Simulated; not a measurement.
# Te8Os4, a composed functional: a self-consistent calculation at fixed positions

Program: an electronic-structure code (development build), plane waves with its own PAW datasets. The cell is a slab in vacuum. It was generated, and needn't be a real material.

## Input

Lengths are in Å, energies in eV and positions fractional. Keys for the starting density, mixing and convergence are left out.

```yaml
crystal:
  lattice:
    - [6.430812, 0.0, 0.0]
    - [-0.032985, 6.550566, 0.0]
    - [0.0, 0.0, 15.473755]
  atoms:
    - { symbol: Te, position: [0.421238, 0.355371, 0.267282] }
    - { symbol: Te, position: [0.907578, 0.077849, 0.363643] }
    - { symbol: Te, position: [0.587267, 0.873156, 0.151974] }
    - { symbol: Te, position: [0.140407, 0.583811, 0.056548] }
    - { symbol: Te, position: [0.67014, 0.6154, 0.359713] }
    - { symbol: Te, position: [0.107151, 0.848802, 0.267235] }
    - { symbol: Te, position: [0.3433, 0.103056, 0.068814] }
    - { symbol: Te, position: [0.917214, 0.351984, 0.155264] }
    - { symbol: Os, position: [0.017012, 0.988422, 0.115207] }
    - { symbol: Os, position: [0.509643, 0.510818, 0.08927] }
    - { symbol: Os, position: [0.045411, 0.507717, 0.301725] }
    - { symbol: Os, position: [0.49902, 0.992684, 0.31069] }
kpoints:
  mp_grid: { grid: [3, 3, 1], shift: [0.0, 0.5, 0.0] }
magnetization:
  spin_polarized: false
scf:
  occupations: { method: fermi_dirac }
  lower_state_search: "off"
hamiltonian:
  pseudopotentials: { kind: paw }
  xc: { exchange: r2scan, correlation: pbe }
basis:
  ecutwfc: 500
```

## Result

- Free energy: -101527.8832 eV per cell, -8460.6569 eV per atom (its zero depends on the PAW datasets)
- Energy extrapolated to zero smearing: -101527.8282 eV per cell
- Valence electrons: 192
- k-points at the start of the run: 5
- Spin: not polarised

Electrons near each atom are the smooth valence density's integral over a sphere (radii in Å: Te 1.40, Os 1.40). The spheres may overlap, only waves up to 11 Å⁻¹ are summed, and the values aren't ionic charges.

| Atom | Electrons |
|---|---|
| Te 1 | 14.20 |
| Te 2 | 14.24 |
| Te 3 | 14.28 |
| Te 4 | 14.30 |
| Te 5 | 14.16 |
| Te 6 | 14.54 |
| Te 7 | 14.45 |
| Te 8 | 14.29 |
| Os 9 | 15.07 |
| Os 10 | 14.75 |
| Os 11 | 15.04 |
| Os 12 | 14.82 |

Long-wave Fourier components of the smooth valence density, as its integral over the cell times exp(-iG·r), in electrons:

| h k l | d, Å | Re | Im |
|---|---|---|---|
| 0 0 1 | 15.474 | 37.2 | -140 |
| 0 0 2 | 7.737 | -37.0 | -21.6 |
| 0 1 0 | 6.551 | 1.87 | 3.78 |
| 1 0 0 | 6.431 | 4.36 | -8.31 |
| 0 1 1 | 6.032 | -0.95 | -5.78 |
| 0 1 -1 | 6.032 | -6.38 | 1.79 |
| 1 0 1 | 5.938 | -3.70 | -26.3 |
| 1 0 -1 | 5.938 | -1.16 | -18.5 |
| 0 0 3 | 5.158 | 29.0 | -29.7 |
| 0 1 2 | 4.999 | -8.38 | -1.11 |
| 0 1 -2 | 4.999 | -0.33 | -0.61 |
| 1 0 2 | 4.946 | -18.3 | -3.47 |
| 1 0 -2 | 4.946 | 13.3 | -7.10 |
| 1 -1 0 | 4.601 | 3.49 | -0.39 |

This state isn't known to be the ground state.
